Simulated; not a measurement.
# Cs2Te2Ag10S4, BLYP: a self-consistent calculation at fixed positions

Program: an electronic-structure code (development build), plane waves with its own PAW datasets. The cell is disordered. It was generated, and needn't be a real material.

## Input

Lengths are in Å, energies in eV and positions fractional. Keys for the starting density, mixing and convergence are left out.

```yaml
crystal:
  lattice:
    - [8.342294, 2.553872, 0.072635]
    - [-0.072424, 8.394462, 0.526773]
    - [0.040833, -1.795298, 6.002879]
  atoms:
    - { symbol: Cs, position: [0.156426, 0.740908, 0.187545] }
    - { symbol: Cs, position: [0.291618, 0.232016, 0.025837] }
    - { symbol: Te, position: [0.817029, 0.087222, 0.562441] }
    - { symbol: Te, position: [0.500242, 0.742795, 0.64518] }
    - { symbol: Ag, position: [0.492654, 0.840698, 0.101175] }
    - { symbol: Ag, position: [0.746619, 0.790388, 0.451621] }
    - { symbol: Ag, position: [0.589686, 0.474586, 0.855014] }
    - { symbol: Ag, position: [0.178905, 0.882317, 0.733527] }
    - { symbol: Ag, position: [0.560089, 0.308475, 0.416234] }
    - { symbol: Ag, position: [0.926566, 0.336643, 0.804978] }
    - { symbol: Ag, position: [0.806147, 0.669011, 0.006224] }
    - { symbol: Ag, position: [0.456635, 0.049738, 0.522482] }
    - { symbol: Ag, position: [0.027478, 0.615994, 0.635223] }
    - { symbol: Ag, position: [0.814726, 0.441548, 0.412356] }
    - { symbol: S, position: [0.149937, 0.13041, 0.548119] }
    - { symbol: S, position: [0.321127, 0.552012, 0.56089] }
    - { symbol: S, position: [0.96717, 0.132251, 0.259521] }
    - { symbol: S, position: [0.677497, 0.179026, 0.945923] }
kpoints:
  mp_grid: { grid: [2, 3, 3], shift: [0.5, 0.0, 0.0] }
magnetization:
  spin_polarized: false
scf:
  occupations: { method: fermi_dirac }
  lower_state_search: "off"
hamiltonian:
  pseudopotentials: { kind: paw }
  xc: blyp
basis:
  ecutwfc: 420
```

## Result

- Free energy: -105053.2838 eV per cell, -5836.2935 eV per atom (its zero depends on the PAW datasets)
- Energy extrapolated to zero smearing: -105053.1913 eV per cell
- Valence electrons: 264
- k-points at the start of the run: 9
- Spin: not polarised

Electrons near each atom are the smooth valence density's integral over a sphere (radii in Å: Cs 1.40, Te 1.40, Ag 1.40, S 1.32). The spheres may overlap, only waves up to 11 Å⁻¹ are summed, and the values aren't ionic charges.

| Atom | Electrons |
|---|---|
| Cs 1 | 6.74 |
| Cs 2 | 6.73 |
| Te 3 | 14.19 |
| Te 4 | 14.23 |
| Ag 5 | 18.05 |
| Ag 6 | 18.18 |
| Ag 7 | 18.08 |
| Ag 8 | 18.09 |
| Ag 9 | 18.11 |
| Ag 10 | 18.12 |
| Ag 11 | 18.04 |
| Ag 12 | 18.08 |
| Ag 13 | 18.06 |
| Ag 14 | 18.05 |
| S 15 | 5.34 |
| S 16 | 5.39 |
| S 17 | 5.29 |
| S 18 | 5.22 |

Long-wave Fourier components of the smooth valence density, as its integral over the cell times exp(-iG·r), in electrons:

| h k l | d, Å | Re | Im |
|---|---|---|---|
| 1 0 0 | 8.364 | -15.3 | 47.0 |
| 0 1 0 | 7.874 | -10.9 | 21.2 |
| 1 1 0 | 6.738 | -8.41 | -35.8 |
| 0 0 1 | 6.104 | -45.3 | 37.2 |
| 0 1 -1 | 5.423 | -9.61 | 21.8 |
| 1 -1 0 | 5.076 | -26.3 | -29.5 |
| 1 1 -1 | 5.021 | -14.1 | -43.6 |
| 1 0 -1 | 4.944 | -10.6 | -27.8 |
| 1 0 1 | 4.917 | 12.8 | 7.15 |
| 0 1 1 | 4.388 | -18.8 | 1.91 |
| 2 1 0 | 4.207 | 7.78 | -9.32 |
| 1 -1 1 | 4.192 | 20.5 | -7.33 |
| 2 0 0 | 4.182 | 17.7 | 4.99 |
| 1 1 1 | 4.150 | 13.0 | -3.60 |

This state isn't known to be the ground state.
